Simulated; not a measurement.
# B2Be4O6F2, a composed functional: a self-consistent calculation at fixed positions

Program: an electronic-structure code (development build), plane waves with its own PAW datasets. The cell is strained, with displaced atoms. It was generated, and needn't be a real material.

## Input

Lengths are in Å, energies in eV and positions fractional. Keys for the starting density, mixing and convergence are left out.

```yaml
crystal:
  lattice:
    - [4.495949, 0.077466, 0.020286]
    - [-2.180887, 3.800086, -0.022546]
    - [-2.187628, 1.214056, 8.309789]
  atoms:
    - { symbol: B, position: [0.748753, 0.252598, 0.248974] }
    - { symbol: B, position: [0.258751, 0.754026, 0.753541] }
    - { symbol: Be, position: [0.433142, 0.564654, 0.315134] }
    - { symbol: Be, position: [0.058066, 0.918068, 0.191142] }
    - { symbol: Be, position: [0.569805, 0.436608, 0.694287] }
    - { symbol: Be, position: [0.934243, 0.056314, 0.811949] }
    - { symbol: O, position: [0.063957, 0.237947, 0.247924] }
    - { symbol: O, position: [0.757512, 0.54481, 0.254242] }
    - { symbol: O, position: [0.443204, 0.939224, 0.249616] }
    - { symbol: O, position: [0.941228, 0.754597, 0.746579] }
    - { symbol: O, position: [0.253599, 0.444965, 0.751281] }
    - { symbol: O, position: [0.562909, 0.062383, 0.752911] }
    - { symbol: F, position: [0.497047, 0.490222, 0.499408] }
    - { symbol: F, position: [0.014738, 0.008025, 0.00104] }
kpoints:
  mp_grid: { grid: [5, 5, 2], shift: [0.5, 0.0, 0.0] }
magnetization:
  spin_polarized: false
scf:
  occupations: { method: fermi_dirac }
  lower_state_search: "off"
hamiltonian:
  pseudopotentials: { kind: paw }
  xc: { exchange: r2scan, correlation: pbesol }
basis:
  ecutwfc: 500
```

## Result

- Free energy: -5752.7118 eV per cell, -410.9080 eV per atom (its zero depends on the PAW datasets)
- Energy extrapolated to zero smearing: -5752.7118 eV per cell
- Valence electrons: 64
- k-points at the start of the run: 26
- Spin: not polarised

Electrons near each atom are the smooth valence density's integral over a sphere (radii in Å: B 1.15, Be 1.31, O 0.95, F 0.96). The spheres may overlap, only waves up to 11 Å⁻¹ are summed, and the values aren't ionic charges.

| Atom | Electrons |
|---|---|
| B 1 | 5.42 |
| B 2 | 5.23 |
| Be 3 | 4.69 |
| Be 4 | 4.85 |
| Be 5 | 4.69 |
| Be 6 | 4.74 |
| O 7 | 6.00 |
| O 8 | 6.13 |
| O 9 | 6.05 |
| O 10 | 6.04 |
| O 11 | 6.06 |
| O 12 | 6.06 |
| F 13 | 6.87 |
| F 14 | 6.86 |

Long-wave Fourier components of the smooth valence density, as the integral over the cell of the density times exp(-iG·r), in electrons:

| h k l | d, Å | Re | Im |
|---|---|---|---|
| 0 0 1 | 8.324 | 0.03 | -0.08 |
| 0 0 2 | 4.162 | -25.1 | 0.28 |
| 1 0 0 | 3.893 | 0.02 | -0.63 |
| 0 1 0 | 3.796 | 0.30 | -0.95 |
| 1 -1 -1 | 3.770 | 0.26 | 0.00 |
| 1 0 -1 | 3.751 | 8.52 | -0.32 |
| 1 -1 0 | 3.665 | 8.26 | -0.78 |
| 0 1 1 | 3.661 | 8.17 | -0.27 |
| 1 0 1 | 3.338 | 16.4 | -0.94 |
| 0 1 -1 | 3.279 | 17.1 | -0.05 |
| 1 -1 -2 | 3.243 | 16.5 | -0.02 |
| 1 0 -2 | 3.085 | 0.10 | -0.10 |
| 1 -1 1 | 3.051 | -0.54 | 0.54 |
| 0 1 2 | 3.033 | -0.19 | -0.64 |

This state isn't known to be the ground state.
